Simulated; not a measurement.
# GaHSnSr, r2SCAN50: a self-consistent calculation at fixed positions

Program: an electronic-structure code (development build), plane waves with its own PAW datasets. The cell is a known structure type with other elements put in, at an estimated volume. It was generated, and needn't be a real material.

## Input

Lengths are in Å, energies in eV and positions fractional. Keys for the starting density, mixing and convergence are left out.

```yaml
crystal:
  lattice:
    - [4.532441, 0.0, 0.0]
    - [-2.266221, 3.92521, 0.0]
    - [0.0, 0.0, 5.356028]
  atoms:
    - { symbol: Ga, position: [0.6667, 0.3333, 0.5877] }
    - { symbol: H, position: [0.6667, 0.3333, 0.9092] }
    - { symbol: Sn, position: [0.3333, 0.6667, 0.4594] }
    - { symbol: Sr, position: [0.0, 0.0, 0.0] }
kpoints:
  mp_grid: { grid: [3, 3, 2], shift: [0, 0, 0] }
magnetization:
  spin_polarized: false
scf:
  occupations: { method: fermi_dirac }
hamiltonian:
  pseudopotentials: { kind: paw }
  xc: r2scan50
basis:
  ecutwfc: 500
```

## Result

The hybrid ran on the mesh above. Its free energy and density were then corrected to a 5×5×4 mesh, by adding the change that an r2SCAN run showed between the two meshes.

- Free energy: -13399.4108 eV per cell, -3349.8527 eV per atom (its zero depends on the PAW datasets)
- Valence electrons: 38
- k-points at the start of the run: 8
- Spin: not polarised

Electrons near each atom are the smooth valence density's integral over a sphere (radii in Å: Ga 1.40, H 0.66, Sn 1.40, Sr 1.40). The spheres may overlap, only waves up to 11 Å⁻¹ are summed, and the values aren't ionic charges.

| Atom | Electrons |
|---|---|
| Ga 1 | 12.03 |
| H 2 | 0.67 |
| Sn 3 | 12.36 |
| Sr 4 | 7.90 |

Long-wave Fourier components of the smooth valence density, as its integral over the cell times exp(-iG·r), in electrons:

| h k l | d, Å | Re | Im |
|---|---|---|---|
| 0 0 1 | 5.356 | -12.8 | 3.50 |
| 1 0 0 | 3.925 | -4.69 | 0.95 |
| 0 1 0 | 3.925 | -4.69 | -0.95 |
| 1 -1 0 | 3.925 | -4.70 | -0.95 |
| 1 0 1 | 3.166 | 6.15 | -0.73 |
| 1 0 -1 | 3.166 | 19.1 | 2.35 |
| 0 1 1 | 3.166 | 19.1 | -2.35 |
| 0 1 -1 | 3.166 | 6.15 | 0.73 |
| 1 -1 1 | 3.166 | 19.1 | -2.35 |
| 1 -1 -1 | 3.166 | 6.16 | 0.73 |
| 0 0 2 | 2.678 | 14.5 | -3.47 |
| 1 1 0 | 2.266 | 17.3 | 0.00 |
| 1 -2 0 | 2.266 | 17.3 | 0.00 |
| 2 -1 0 | 2.266 | 17.3 | 0.00 |

This state isn't known to be the ground state.
